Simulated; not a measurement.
# Ti4O8Li2, PBE +U: a self-consistent calculation at fixed positions

Program: an electronic-structure code (development build), plane waves with its own PAW datasets. The cell is a known structure type with other elements put in, at an estimated volume. It was generated, and needn't be a real material.

## Input

Lengths are in Å, energies in eV and positions fractional. Keys for the starting density, mixing and convergence are left out.

```yaml
crystal:
  lattice:
    - [0.0, 5.493324, 0.0]
    - [3.94629695, -2.7466615, 4.10679436]
    - [2.45047597, 0.0, -4.10679436]
  atoms:
    - { symbol: Ti, position: [0.6153, 0.4974, 0.2698], spin: 1.0 }
    - { symbol: Ti, position: [0.1179, 0.5026, 0.2302], spin: 1.0 }
    - { symbol: Ti, position: [0.3847, 0.5026, 0.7302], spin: 1.0 }
    - { symbol: Ti, position: [0.8821, 0.4974, 0.7698], spin: 1.0 }
    - { symbol: O, position: [0.4762, 0.7044, 0.4824] }
    - { symbol: O, position: [0.7718, 0.2956, 0.0176] }
    - { symbol: O, position: [0.5238, 0.2956, 0.5176] }
    - { symbol: O, position: [0.2282, 0.7044, 0.9824] }
    - { symbol: O, position: [0.2894, 0.3228, 0.0318] }
    - { symbol: O, position: [0.9666, 0.6772, 0.4682] }
    - { symbol: O, position: [0.7106, 0.6772, 0.9682] }
    - { symbol: O, position: [0.0334, 0.3228, 0.5318] }
    - { symbol: Li, position: [0.301, 0.0, 0.75] }
    - { symbol: Li, position: [0.699, 0.0, 0.25] }
kpoints:
  mp_grid: { grid: [4, 4, 4], shift: [0.0, 0.0, 0.5] }
magnetization:
  spin_polarized: true
scf:
  occupations: { method: fermi_dirac }
  lower_state_search: "off"
hamiltonian:
  pseudopotentials: { kind: paw }
  xc: pbe
  hubbard:
    projectors: all-electron-ortho-atomic
    sites: [{ species: Ti, l: d, u_eff: 3.19 }]
basis:
  ecutwfc: 420
```

## Result

- Free energy: -14951.5834 eV per cell, -1067.9702 eV per atom (its zero depends on the PAW datasets)
- Energy extrapolated to zero smearing: -14951.5788 eV per cell
- Valence electrons: 102
- k-points at the start of the run: 20
- Spin: collinear
- Total spin moment of the cell: about 2.0 μB

Electrons near each atom are the smooth valence density's integral over a sphere (radii in Å: Ti 1.40, O 0.95, Li 1.40). The spheres may overlap, only waves up to 11 Å⁻¹ are summed, and the values aren't ionic charges. The spin moments are the program's own, from other spheres that don't overlap.

| Atom | Electrons | Spin moment, μB |
|---|---|---|
| Ti 1 | 12.90 | 0.31 |
| Ti 2 | 12.90 | 0.31 |
| Ti 3 | 12.90 | 0.31 |
| Ti 4 | 12.90 | 0.31 |
| O 5 | 5.86 | 0.00 |
| O 6 | 5.86 | 0.00 |
| O 7 | 5.86 | 0.00 |
| O 8 | 5.86 | 0.00 |
| O 9 | 5.90 | -0.01 |
| O 10 | 5.90 | -0.01 |
| O 11 | 5.90 | -0.01 |
| O 12 | 5.90 | -0.01 |
| Li 13 | 2.66 | 0.00 |
| Li 14 | 2.66 | 0.00 |

Long-wave Fourier components of the smooth valence density, as its integral over the cell times exp(-iG·r), in electrons:

| h k l | d, Å | Re | Im |
|---|---|---|---|
| 0 1 0 | 5.493 | -51.1 | 0.00 |
| 1 0 0 | 4.913 | -2.96 | 0.00 |
| 1 -1 0 | 4.913 | -2.96 | 0.00 |
| 1 0 -1 | 3.580 | -0.74 | 0.00 |
| 1 -1 1 | 3.580 | 0.74 | 0.00 |
| 1 0 1 | 3.181 | 4.89 | 0.00 |
| 1 -1 -1 | 3.181 | -4.89 | 0.00 |
| 1 1 0 | 3.047 | -1.04 | 0.00 |
| 1 -2 0 | 3.047 | -1.04 | 0.00 |
| 1 1 -1 | 2.846 | -4.61 | 0.00 |
| 1 -2 1 | 2.846 | 4.61 | 0.00 |
| 2 -1 0 | 2.747 | -6.18 | 0.00 |
| 0 2 0 | 2.747 | 5.75 | 0.00 |
| 2 0 0 | 2.457 | 0.15 | 0.00 |

This state isn't known to be the ground state.
